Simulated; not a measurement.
# N6Li7Ge, a composed functional: a self-consistent calculation at fixed positions

Program: an electronic-structure code (development build), plane waves with its own PAW datasets. The cell is a known structure type with other elements put in, then strained and with its atoms displaced. It was generated, and needn't be a real material.

## Input

Lengths are in Å, energies in eV and positions fractional. Keys for the starting density, mixing and convergence are left out.

```yaml
crystal:
  lattice:
    - [5.243988, 0.088305, 0.031607]
    - [-2.545519, 4.440959, 0.135161]
    - [-0.021515, -2.827551, 4.832154]
  atoms:
    - { symbol: "N", position: [0.391314, 0.197543, 0.235132] }
    - { symbol: "N", position: [0.087661, 0.485701, 0.247614] }
    - { symbol: "N", position: [0.808198, 0.894586, 0.251858] }
    - { symbol: Li, position: [0.45187, 0.544398, 0.305995] }
    - { symbol: Li, position: [0.736833, 0.194402, 0.328881] }
    - { symbol: Li, position: [0.144113, 0.924731, 0.345854] }
    - { symbol: "N", position: [0.870779, 0.52357, 0.78273] }
    - { symbol: "N", position: [0.237253, 0.091469, 0.719374] }
    - { symbol: "N", position: [0.644222, 0.897257, 0.800368] }
    - { symbol: Li, position: [0.524072, 0.453476, 0.666584] }
    - { symbol: Li, position: [0.208181, 0.752309, 0.679333] }
    - { symbol: Li, position: [0.884631, 0.143771, 0.651424] }
    - { symbol: Li, position: [0.645784, 0.326128, 0.014887] }
    - { symbol: Ge, position: [0.038495, 0.996996, 0.007817] }
kpoints:
  mp_grid: { grid: [4, 5, 4], shift: [0.0, 0.0, 0.0] }
magnetization:
  spin_polarized: false
scf:
  occupations: { method: tetrahedron }
  lower_state_search: "off"
hamiltonian:
  pseudopotentials: { kind: paw }
  xc: { exchange: rpw86, correlation: lyp }
basis:
  ecutwfc: 420
```

## Result

- Free energy: -8095.9187 eV per cell, -578.2799 eV per atom (its zero depends on the PAW datasets)
- Valence electrons: 65
- k-points at the start of the run: 42
- Spin: not polarised

Electrons near each atom are the smooth valence density's integral over a sphere (radii in Å: N 1.02, Li 1.40, Ge 1.40). The spheres may overlap, only waves up to 11 Å⁻¹ are summed, and the values aren't ionic charges.

| Atom | Electrons |
|---|---|
| N 1 | 5.11 |
| N 2 | 4.62 |
| N 3 | 4.85 |
| Li 4 | 5.29 |
| Li 5 | 4.66 |
| Li 6 | 5.22 |
| N 7 | 4.84 |
| N 8 | 4.80 |
| N 9 | 4.67 |
| Li 10 | 4.63 |
| Li 11 | 4.97 |
| Li 12 | 4.41 |
| Li 13 | 3.95 |
| Ge 14 | 14.44 |

Long-wave Fourier components of the smooth valence density, as its integral over the cell times exp(-iG·r), in electrons:

| h k l | d, Å | Re | Im |
|---|---|---|---|
| 0 0 1 | 4.924 | 9.01 | -1.37 |
| 1 0 0 | 4.438 | 11.1 | -0.25 |
| 1 -1 0 | 4.298 | 11.5 | -6.68 |
| 0 1 -1 | 4.207 | 12.3 | -0.78 |
| 0 1 0 | 3.946 | 12.9 | -3.31 |
| 1 0 -1 | 3.826 | 10.9 | 1.61 |
| 1 -1 1 | 3.777 | 10.9 | -6.34 |
| 1 0 1 | 2.940 | 5.44 | 0.70 |
| 1 -1 -1 | 2.879 | 5.63 | -1.18 |
| 0 1 -2 | 2.760 | 10.1 | -0.32 |
| 1 1 -1 | 2.631 | -5.32 | -0.36 |
| 2 -1 0 | 2.621 | -5.19 | -4.21 |
| 1 -2 1 | 2.557 | 0.07 | -4.24 |
| 0 1 1 | 2.545 | 4.83 | 0.00 |

This state isn't known to be the ground state.
